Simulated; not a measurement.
# Pd, r2SCAN with spin-orbit coupling: a self-consistent calculation at fixed positions

Program: an electronic-structure code (development build), plane waves with its own PAW datasets. The cell is a known structure type with other elements put in, at an estimated volume. It was generated, and needn't be a real material.

## Input

Lengths are in Å, energies in eV and positions fractional. Keys for the starting density, mixing and convergence are left out.

```yaml
crystal:
  lattice:
    - [0.0, 1.998136, 1.998136]
    - [1.998136, 0.0, 1.998136]
    - [1.998136, 1.998136, 0.0]
  atoms:
    - { symbol: Pd, position: [0.0, 0.0, 0.0], spin: 1, spin_axis: [0.70711, 0.70711, 0.0] }
kpoints:
  mp_grid: { grid: [8, 8, 8], shift: [0.0, 0.0, 0.0] }
magnetization:
  noncollinear: true
  spin_orbit: true
scf:
  occupations: { method: fermi_dirac }
hamiltonian:
  pseudopotentials: { kind: paw_fr }
  xc: r2scan
basis:
  ecutwfc: 500
```

## Result

- Free energy: -6978.4529 eV per cell, -6978.4529 eV per atom (its zero depends on the PAW datasets)
- Energy extrapolated to zero smearing: -6978.4255 eV per cell
- Valence electrons: 18
- k-points at the start of the run: 95
- Spin: spinor wavefunctions
- Total spin moment of the cell: about (0.2, 0.2, 0.0) μB

Electrons near each atom are the smooth valence density's integral over a sphere (radii in Å: Pd 1.40). The spheres may overlap, only waves up to 11 Å⁻¹ are summed, and the values aren't ionic charges. The spin moments are the program's own, under a smooth weight round each atom that overlaps its neighbours', so an atom can show some of a neighbour's spin and they needn't add up to the total.

| Atom | Electrons | Spin moment (x, y, z), μB |
|---|---|---|
| Pd 1 | 17.25 | 0.15, 0.15, 0.00 |

Long-wave Fourier components of the smooth valence density, as its integral over the cell times exp(-iG·r), in electrons:

| h k l | d, Å | Re | Im |
|---|---|---|---|
| 0 1 0 | 2.307 | 8.98 | 0.00 |
| 1 0 0 | 2.307 | 8.98 | 0.00 |
| 1 1 1 | 2.307 | 8.98 | 0.00 |
| 0 0 1 | 2.307 | 8.98 | 0.00 |
| 0 1 1 | 1.998 | 7.41 | 0.00 |
| 1 0 1 | 1.998 | 7.41 | 0.00 |
| 1 1 0 | 1.998 | 7.41 | 0.00 |
| 0 1 -1 | 1.413 | 3.60 | 0.00 |
| 1 0 -1 | 1.413 | 3.60 | 0.00 |
| 1 1 2 | 1.413 | 3.60 | 0.00 |
| 1 2 1 | 1.413 | 3.60 | 0.00 |
| 1 -1 0 | 1.413 | 3.60 | 0.00 |
| 2 1 1 | 1.413 | 3.60 | 0.00 |
| 0 2 1 | 1.205 | 2.07 | 0.00 |

This state isn't known to be the ground state.
